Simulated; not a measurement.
# SiH2, LDA: a self-consistent calculation at fixed positions

Program: an electronic-structure code (development build), plane waves with its own PAW datasets. The system is an isolated atom, molecule or cluster in a periodic box.

## Input

Lengths are in Å, energies in eV and positions fractional. Keys for the starting density, mixing and convergence are left out.

```yaml
crystal:
  lattice:
    - [12.268065, 0.0, 0.0]
    - [0.0, 12.268065, 0.0]
    - [0.0, 0.0, 12.268065]
  atoms:
    - { symbol: Si, position: [0.5, 0.5, 0.5] }
    - { symbol: H, position: [0.5, 0.5, 0.620247962] }
    - { symbol: H, position: [0.5, 0.5, 0.379752038] }
kpoints:
  mp_grid: { grid: [1, 1, 1], shift: [0.0, 0.0, 0.0] }
magnetization:
  spin_polarized: false
scf:
  occupations: { method: fermi_dirac, width: 0.0105 }
  lower_state_search: "off"
hamiltonian:
  pseudopotentials: { kind: paw }
  xc: lda
basis:
  ecutwfc: 420
```

## Result

- Free energy: -634.1338 eV per cell, -211.3779 eV per atom (its zero depends on the PAW datasets)
- Energy extrapolated to zero smearing: -634.1192 eV per cell
- Valence electrons: 6
- k-points at the start of the run: 1
- Spin: not polarised

Electrons near each atom are the smooth valence density's integral over a sphere (radii in Å: Si 1.40, H 0.66). The spheres may overlap, only waves up to 11 Å⁻¹ are summed, and the values aren't ionic charges.

| Atom | Electrons |
|---|---|
| Si 1 | 3.29 |
| H 2 | 0.63 |
| H 3 | 0.63 |

Long-wave Fourier components of the smooth valence density, as its integral over the cell times exp(-iG·r), in electrons:

| h k l | d, Å | Re | Im |
|---|---|---|---|
| 0 0 1 | 12.268 | -5.14 | 0.00 |
| 0 1 0 | 12.268 | -5.59 | 0.00 |
| 1 0 0 | 12.268 | -5.59 | 0.00 |
| 0 1 1 | 8.675 | 4.78 | 0.00 |
| 0 1 -1 | 8.675 | 4.78 | 0.00 |
| 1 0 1 | 8.675 | 4.78 | 0.00 |
| 1 0 -1 | 8.675 | 4.78 | 0.00 |
| 1 1 0 | 8.675 | 5.21 | 0.00 |
| 1 -1 0 | 8.675 | 5.21 | 0.00 |
| 1 1 1 | 7.083 | -4.45 | 0.00 |
| 1 1 -1 | 7.083 | -4.45 | 0.00 |
| 1 -1 1 | 7.083 | -4.45 | 0.00 |
| 1 -1 -1 | 7.083 | -4.45 | 0.00 |
| 0 0 2 | 6.134 | 3.11 | 0.00 |

This state isn't known to be the ground state.
